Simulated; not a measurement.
# TmGa, a composed functional: a self-consistent calculation at fixed positions

Program: an electronic-structure code (development build), plane waves with its own PAW datasets. The cell is a known structure type with other elements put in, at an estimated volume. It was generated, and needn't be a real material.

## Input

Lengths are in Å, energies in eV and positions fractional. Keys for the starting density, mixing and convergence are left out.

```yaml
crystal:
  lattice:
    - [3.314455, 0.0, 0.0]
    - [0.0, 3.314455, 0.0]
    - [0.0, 0.0, 3.314455]
  atoms:
    - { symbol: Tm, position: [0.0, 0.0, 0.0] }
    - { symbol: Ga, position: [0.5, 0.5, 0.5] }
kpoints:
  mp_grid: { grid: [5, 5, 5], shift: [0.5, 0.5, 0.5] }
magnetization:
  spin_polarized: false
scf:
  occupations: { method: gaussian, width: 0.0772 }
  lower_state_search: standard
hamiltonian:
  pseudopotentials: { kind: paw }
  xc: { exchange: r2scan, correlation: pbesol }
basis:
  ecutwfc: 500
```

## Result

- Free energy: -16729.3737 eV per cell, -8364.6868 eV per atom (its zero depends on the PAW datasets)
- Energy extrapolated to zero smearing: -16729.3556 eV per cell
- Valence electrons: 36
- k-points at the start of the run: 10
- Spin: not polarised

Electrons near each atom are the smooth valence density's integral over a sphere (radii in Å: Tm 1.40, Ga 1.40). The spheres may overlap, only waves up to 11 Å⁻¹ are summed, and the values aren't ionic charges.

| Atom | Electrons |
|---|---|
| Tm 1 | 21.01 |
| Ga 2 | 12.20 |

Long-wave Fourier components of the smooth valence density, as the integral over the cell of the density times exp(-iG·r), in electrons:

| h k l | d, Å | Re | Im |
|---|---|---|---|
| 0 0 1 | 3.314 | 7.02 | 0.00 |
| 0 1 0 | 3.314 | 7.02 | 0.00 |
| 1 0 0 | 3.314 | 7.02 | 0.00 |
| 0 1 1 | 2.344 | 21.1 | 0.00 |
| 0 1 -1 | 2.344 | 21.1 | 0.00 |
| 1 0 1 | 2.344 | 21.1 | 0.00 |
| 1 0 -1 | 2.344 | 21.1 | 0.00 |
| 1 1 0 | 2.344 | 21.1 | 0.00 |
| 1 -1 0 | 2.344 | 21.1 | 0.00 |
| 1 1 1 | 1.914 | 4.62 | 0.00 |
| 1 1 -1 | 1.914 | 4.62 | 0.00 |
| 1 -1 1 | 1.914 | 4.62 | 0.00 |
| 1 -1 -1 | 1.914 | 4.62 | 0.00 |
| 0 0 2 | 1.657 | 15.3 | 0.00 |

This state isn't known to be the ground state. Spin polarisation was switched off, and a magnetic state may lie much lower.
